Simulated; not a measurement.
# Sb4Yb2Mg3Zn, PBE: a self-consistent calculation at fixed positions

Program: an electronic-structure code (development build), plane waves with its own PAW datasets. The cell is a crystal's, with a point defect. It was generated, and needn't be a real material.

## Input

Lengths are in Å, energies in eV and positions fractional. Keys for the starting density, mixing and convergence are left out.

```yaml
crystal:
  lattice:
    - [6.927884, 4.031557, 0.048456]
    - [-2.308571, 4.030304, 0.01366]
    - [0.028211, 0.041864, 7.548306]
  atoms:
    - { symbol: Sb, position: [0.325384, 0.991428, 0.212129] }
    - { symbol: Sb, position: [0.843136, 0.485265, 0.271628] }
    - { symbol: Sb, position: [0.180178, 0.517625, 0.735065] }
    - { symbol: Sb, position: [0.674627, 0.97394, 0.758985] }
    - { symbol: Yb, position: [0.007458, 0.000556, 0.010839] }
    - { symbol: Yb, position: [0.480684, 0.485604, 0.002855] }
    - { symbol: Mg, position: [0.333835, 0.987002, 0.609096] }
    - { symbol: Mg, position: [0.815025, 0.513042, 0.65598] }
    - { symbol: Mg, position: [0.15053, 0.494865, 0.388911] }
    - { symbol: Zn, position: [0.655838, 0.030999, 0.406594] }
kpoints:
  mp_grid: { grid: [3, 4, 3], shift: [0.0, 0.0, 0.5] }
magnetization:
  spin_polarized: false
scf:
  occupations: { method: fermi_dirac }
  lower_state_search: "off"
hamiltonian:
  pseudopotentials: { kind: paw }
  xc: pbe
basis:
  ecutwfc: 420
```

## Result

- Free energy: -62623.4230 eV per cell, -6262.3423 eV per atom (its zero depends on the PAW datasets)
- Energy extrapolated to zero smearing: -62623.3512 eV per cell
- Valence electrons: 150
- k-points at the start of the run: 19
- Spin: not polarised

Electrons near each atom are the smooth valence density's integral over a sphere (radii in Å: Sb 1.40, Yb 1.40, Mg 1.40, Zn 1.40). The spheres may overlap, only waves up to 11 Å⁻¹ are summed, and the values aren't ionic charges.

| Atom | Electrons |
|---|---|
| Sb 1 | 13.26 |
| Sb 2 | 13.23 |
| Sb 3 | 13.32 |
| Sb 4 | 13.31 |
| Yb 5 | 21.98 |
| Yb 6 | 22.00 |
| Mg 7 | 8.91 |
| Mg 8 | 8.98 |
| Mg 9 | 9.02 |
| Zn 10 | 11.04 |

Long-wave Fourier components of the smooth valence density, as its integral over the cell times exp(-iG·r), in electrons:

| h k l | d, Å | Re | Im |
|---|---|---|---|
| 1 0 0 | 8.015 | -0.77 | -2.46 |
| 0 0 1 | 7.548 | 16.5 | -0.14 |
| 1 0 1 | 5.528 | -2.59 | -9.13 |
| 1 0 -1 | 5.462 | 1.33 | -3.74 |
| 0 1 0 | 4.644 | 1.61 | 0.06 |
| 1 1 0 | 4.030 | 1.94 | 3.57 |
| 2 0 0 | 4.008 | -2.38 | 0.70 |
| 1 -1 0 | 4.007 | -1.96 | 0.96 |
| 0 1 1 | 3.966 | -3.38 | -3.17 |
| 0 1 -1 | 3.945 | 7.80 | 1.88 |
| 0 0 2 | 3.774 | -0.21 | -4.45 |
| 1 1 1 | 3.572 | 28.8 | -3.31 |
| 2 0 1 | 3.557 | 60.4 | 0.51 |
| 1 -1 1 | 3.541 | 31.9 | 0.02 |

This state isn't known to be the ground state.
